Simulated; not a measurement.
# OHF, PBE: a self-consistent calculation at fixed positions

Program: an electronic-structure code (development build), plane waves with its own PAW datasets. The system is an isolated atom, molecule or cluster in a periodic box.

## Input

Lengths are in Å, energies in eV and positions fractional. Keys for the starting density, mixing and convergence are left out.

```yaml
crystal:
  lattice:
    - [8.452847, 0.0, 0.0]
    - [0.0, 8.893762, 0.0]
    - [0.0, 0.0, 8.416851]
  atoms:
    - { symbol: O, position: [0.471791709, 0.523285094, 0.447995214] }
    - { symbol: H, position: [0.553912544, 0.576027706, 0.467180549] }
    - { symbol: F, position: [0.446087456, 0.423972294, 0.552004786] }
kpoints:
  mp_grid: { grid: [1, 1, 1], shift: [0.0, 0.0, 0.0] }
magnetization:
  spin_polarized: false
scf:
  occupations: { method: fermi_dirac }
  lower_state_search: "off"
hamiltonian:
  pseudopotentials: { kind: paw }
  xc: pbe
basis:
  ecutwfc: 420
```

## Result

- Free energy: -1386.1415 eV per cell, -462.0472 eV per atom (its zero depends on the PAW datasets)
- Energy extrapolated to zero smearing: -1386.1415 eV per cell
- Valence electrons: 14
- k-points at the start of the run: 1
- Spin: not polarised

Electrons near each atom are the smooth valence density's integral over a sphere (radii in Å: O 0.95, H 0.66, F 0.96). The spheres may overlap, only waves up to 11 Å⁻¹ are summed, and the values aren't ionic charges.

| Atom | Electrons |
|---|---|
| O 1 | 6.27 |
| H 2 | 1.41 |
| F 3 | 6.98 |

Long-wave Fourier components of the smooth valence density, as its integral over the cell times exp(-iG·r), in electrons:

| h k l | d, Å | Re | Im |
|---|---|---|---|
| 0 1 0 | 8.894 | -12.6 | -1.96 |
| 1 0 0 | 8.453 | -12.9 | -3.12 |
| 0 0 1 | 8.417 | -12.7 | 0.10 |
| 1 1 0 | 6.127 | 10.7 | 4.52 |
| 1 -1 0 | 6.127 | 12.5 | 1.01 |
| 0 1 1 | 6.113 | 12.7 | 1.87 |
| 0 1 -1 | 6.113 | 10.1 | 1.68 |
| 1 0 1 | 5.964 | 12.1 | 2.79 |
| 1 0 -1 | 5.964 | 11.3 | 2.86 |
| 1 1 1 | 4.954 | -11.2 | -4.59 |
| 1 1 -1 | 4.954 | -8.16 | -3.61 |
| 1 -1 1 | 4.954 | -10.5 | -0.70 |
| 1 -1 -1 | 4.954 | -12.2 | -1.12 |
| 0 2 0 | 4.447 | 8.95 | 3.01 |

This state isn't known to be the ground state.
